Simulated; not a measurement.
# Mn8Er4, PBE: a self-consistent calculation at fixed positions

Program: an electronic-structure code (development build), plane waves with its own PAW datasets. The cell is disordered. It was generated, and needn't be a real material.

## Input

Lengths are in Å, energies in eV and positions fractional. Keys for the starting density, mixing and convergence are left out.

```yaml
crystal:
  lattice:
    - [6.320851, -0.421512, 0.575882]
    - [-0.052039, 5.850062, -0.118899]
    - [-1.178206, -0.49616, 5.760024]
  atoms:
    - { symbol: Mn, position: [0.247294, 0.819551, 0.570333] }
    - { symbol: Mn, position: [0.16467, 0.960983, 0.029598] }
    - { symbol: Mn, position: [0.529047, 0.132404, 0.117757] }
    - { symbol: Mn, position: [0.210865, 0.205476, 0.396559] }
    - { symbol: Mn, position: [0.972518, 0.495581, 0.510071] }
    - { symbol: Mn, position: [0.343305, 0.394722, 0.780013] }
    - { symbol: Mn, position: [0.613842, 0.312158, 0.514552] }
    - { symbol: Mn, position: [0.998492, 0.138551, 0.709897] }
    - { symbol: Er, position: [0.849261, 0.904739, 0.302746] }
    - { symbol: Er, position: [0.991448, 0.517459, 0.005957] }
    - { symbol: Er, position: [0.440956, 0.601606, 0.226912] }
    - { symbol: Er, position: [0.637724, 0.762457, 0.786097] }
kpoints:
  mp_grid: { grid: [3, 3, 3], shift: [0.0, 0.0, 0.5] }
magnetization:
  spin_polarized: false
scf:
  occupations: { method: fermi_dirac }
  lower_state_search: "off"
hamiltonian:
  pseudopotentials: { kind: paw }
  xc: pbe
basis:
  ecutwfc: 420
```

## Result

- Free energy: -79525.8541 eV per cell, -6627.1545 eV per atom (its zero depends on the PAW datasets)
- Energy extrapolated to zero smearing: -79524.6993 eV per cell
- Valence electrons: 208
- k-points at the start of the run: 14
- Spin: not polarised

Electrons near each atom are the smooth valence density's integral over a sphere (radii in Å: Mn 1.40, Er 1.40). The spheres may overlap, only waves up to 11 Å⁻¹ are summed, and the values aren't ionic charges.

| Atom | Electrons |
|---|---|
| Mn 1 | 14.40 |
| Mn 2 | 14.55 |
| Mn 3 | 14.41 |
| Mn 4 | 14.72 |
| Mn 5 | 14.59 |
| Mn 6 | 14.53 |
| Mn 7 | 14.52 |
| Mn 8 | 14.67 |
| Er 9 | 20.33 |
| Er 10 | 20.24 |
| Er 11 | 20.26 |
| Er 12 | 20.19 |

Long-wave Fourier components of the smooth valence density, as its integral over the cell times exp(-iG·r), in electrons:

| h k l | d, Å | Re | Im |
|---|---|---|---|
| 1 0 0 | 6.301 | 6.43 | -11.4 |
| 0 0 1 | 5.832 | -7.31 | -4.89 |
| 0 1 0 | 5.798 | -6.21 | 4.84 |
| 1 0 -1 | 4.544 | -4.36 | -7.23 |
| 1 -1 0 | 4.468 | 19.6 | 5.17 |
| 0 1 -1 | 4.361 | -2.91 | 21.1 |
| 1 1 0 | 4.090 | -5.22 | 0.05 |
| 1 0 1 | 4.057 | -2.41 | 3.33 |
| 0 1 1 | 3.901 | 2.73 | 3.59 |
| 1 1 -1 | 3.617 | -37.0 | 10.7 |
| 1 -1 1 | 3.556 | -13.4 | -0.12 |
| 1 -1 -1 | 3.538 | 3.22 | 0.21 |
| 2 0 0 | 3.151 | 21.9 | -4.47 |
| 1 1 1 | 3.132 | 4.35 | -5.29 |

This state isn't known to be the ground state.
